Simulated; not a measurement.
# CrKP2S7, PBE: a self-consistent calculation at fixed positions

Program: an electronic-structure code (development build), plane waves with its own PAW datasets. The cell is strained, with displaced atoms. It was generated, and needn't be a real material.

## Input

Lengths are in Å, energies in eV and positions fractional. Keys for the starting density, mixing and convergence are left out.

```yaml
crystal:
  lattice:
    - [4.247655, 4.783351, -0.000394]
    - [4.246676, -4.782481, 0.002524]
    - [0.871794, 0.00199, -6.231794]
  atoms:
    - { symbol: Cr, position: [0.505749, 0.488519, 0.997388] }
    - { symbol: K, position: [0.118691, 0.900213, 0.498229] }
    - { symbol: P, position: [0.028313, 0.36048, 0.934841] }
    - { symbol: P, position: [0.648989, 0.950803, 0.093418] }
    - { symbol: S, position: [0.807079, 0.459289, 0.769477] }
    - { symbol: S, position: [0.509765, 0.177605, 0.233983] }
    - { symbol: S, position: [0.523101, 0.864883, 0.81565] }
    - { symbol: S, position: [0.151217, 0.493092, 0.161399] }
    - { symbol: S, position: [0.301569, 0.365928, 0.721573] }
    - { symbol: S, position: [0.62269, 0.689762, 0.27294] }
    - { symbol: S, position: [0.968591, 0.027938, 0.001901] }
kpoints:
  mp_grid: { grid: [3, 3, 3], shift: [0.0, 0.0, 0.5] }
magnetization:
  spin_polarized: false
scf:
  occupations: { method: fermi_dirac }
  lower_state_search: "off"
hamiltonian:
  pseudopotentials: { kind: paw }
  xc: pbe
basis:
  ecutwfc: 420
```

## Result

- Free energy: -12745.4756 eV per cell, -1158.6796 eV per atom (its zero depends on the PAW datasets)
- Energy extrapolated to zero smearing: -12745.3229 eV per cell
- Valence electrons: 75
- k-points at the start of the run: 14
- Spin: not polarised

Electrons near each atom are the smooth valence density's integral over a sphere (radii in Å: Cr 1.40, K 1.40, P 1.39, S 1.32). The spheres may overlap, only waves up to 11 Å⁻¹ are summed, and the values aren't ionic charges.

| Atom | Electrons |
|---|---|
| Cr 1 | 13.49 |
| K 2 | 7.80 |
| P 3 | 5.84 |
| P 4 | 5.83 |
| S 5 | 5.56 |
| S 6 | 5.50 |
| S 7 | 5.38 |
| S 8 | 5.62 |
| S 9 | 5.40 |
| S 10 | 5.63 |
| S 11 | 5.59 |

Long-wave Fourier components of the smooth valence density, as its integral over the cell times exp(-iG·r), in electrons:

| h k l | d, Å | Re | Im |
|---|---|---|---|
| 1 0 0 | 6.318 | -11.1 | -0.92 |
| 0 1 0 | 6.317 | -9.78 | -0.42 |
| 0 0 1 | 6.232 | 20.8 | -0.16 |
| 1 -1 0 | 4.783 | 12.8 | 2.87 |
| 1 0 1 | 4.688 | -9.80 | 9.92 |
| 0 1 1 | 4.685 | -10.2 | -9.92 |
| 0 1 -1 | 4.223 | -15.0 | -2.39 |
| 1 0 -1 | 4.222 | -12.0 | 3.08 |
| 1 1 0 | 4.206 | 5.91 | -0.37 |
| 1 -1 1 | 3.795 | 7.72 | 11.2 |
| 1 -1 -1 | 3.793 | 7.66 | 11.9 |
| 1 1 1 | 3.734 | 9.18 | 1.67 |
| 1 1 -1 | 3.282 | -2.03 | 0.81 |
| 2 0 0 | 3.159 | 14.0 | -10.3 |

This state isn't known to be the ground state.
